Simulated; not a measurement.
# Tb2Ni2Mg3, a composed functional: a self-consistent calculation at fixed positions

Program: an electronic-structure code (development build), plane waves with its own PAW datasets. The cell is strained, with displaced atoms. It was generated, and needn't be a real material.

## Input

Lengths are in Å, energies in eV and positions fractional. Keys for the starting density, mixing and convergence are left out.

```yaml
crystal:
  lattice:
    - [4.030558, -0.00419, -0.000507]
    - [2.026442, -10.74084, -0.006324]
    - [0.000466, -0.002095, -3.709475]
  atoms:
    - { symbol: Tb, position: [0.168445, 0.650341, 0.929276] }
    - { symbol: Tb, position: [0.80802, 0.363953, 0.967454] }
    - { symbol: Ni, position: [0.305957, 0.417583, 0.525002] }
    - { symbol: Ni, position: [0.746998, 0.556342, 0.574499] }
    - { symbol: Mg, position: [0.35011, 0.179583, 0.550473] }
    - { symbol: Mg, position: [0.550015, 0.827658, 0.550688] }
    - { symbol: Mg, position: [0.049258, 0.985022, 0.932099] }
kpoints:
  mp_grid: { grid: [5, 2, 5], shift: [0.0, 0.0, 0.5] }
magnetization:
  spin_polarized: false
scf:
  occupations: { method: fermi_dirac, width: 0.0664 }
  lower_state_search: "off"
hamiltonian:
  pseudopotentials: { kind: paw }
  xc: { exchange: { b88: 0.61, slater: 0.39 }, correlation: lda }
basis:
  ecutwfc: 420
```

## Result

- Free energy: -37289.2339 eV per cell, -5327.0334 eV per atom (its zero depends on the PAW datasets)
- Energy extrapolated to zero smearing: -37288.7420 eV per cell
- Valence electrons: 104
- k-points at the start of the run: 26
- Spin: not polarised

Electrons near each atom are the smooth valence density's integral over a sphere (radii in Å: Tb 1.40, Ni 1.38, Mg 1.40). The spheres may overlap, only waves up to 11 Å⁻¹ are summed, and the values aren't ionic charges.

| Atom | Electrons |
|---|---|
| Tb 1 | 17.01 |
| Tb 2 | 17.06 |
| Ni 3 | 17.74 |
| Ni 4 | 17.79 |
| Mg 5 | 8.91 |
| Mg 6 | 8.93 |
| Mg 7 | 8.82 |

Long-wave Fourier components of the smooth valence density, as its integral over the cell times exp(-iG·r), in electrons:

| h k l | d, Å | Re | Im |
|---|---|---|---|
| 0 1 0 | 10.739 | -36.1 | -0.89 |
| 0 2 0 | 5.369 | 11.8 | 6.23 |
| 1 1 0 | 3.963 | -0.91 | -4.81 |
| 1 0 0 | 3.960 | 1.59 | -4.62 |
| 0 0 1 | 3.709 | -10.5 | 25.8 |
| 0 3 0 | 3.580 | 8.50 | -1.89 |
| 1 2 0 | 3.515 | 0.91 | -0.51 |
| 1 -1 0 | 3.509 | 0.75 | -9.38 |
| 0 1 1 | 3.507 | 6.02 | -4.62 |
| 0 1 -1 | 3.505 | 14.0 | 11.3 |
| 0 2 1 | 3.054 | -2.72 | 2.63 |
| 0 2 -1 | 3.050 | -10.6 | -5.72 |
| 1 3 0 | 2.942 | 12.6 | -0.14 |
| 1 -2 0 | 2.936 | 14.2 | 12.0 |

This state isn't known to be the ground state.
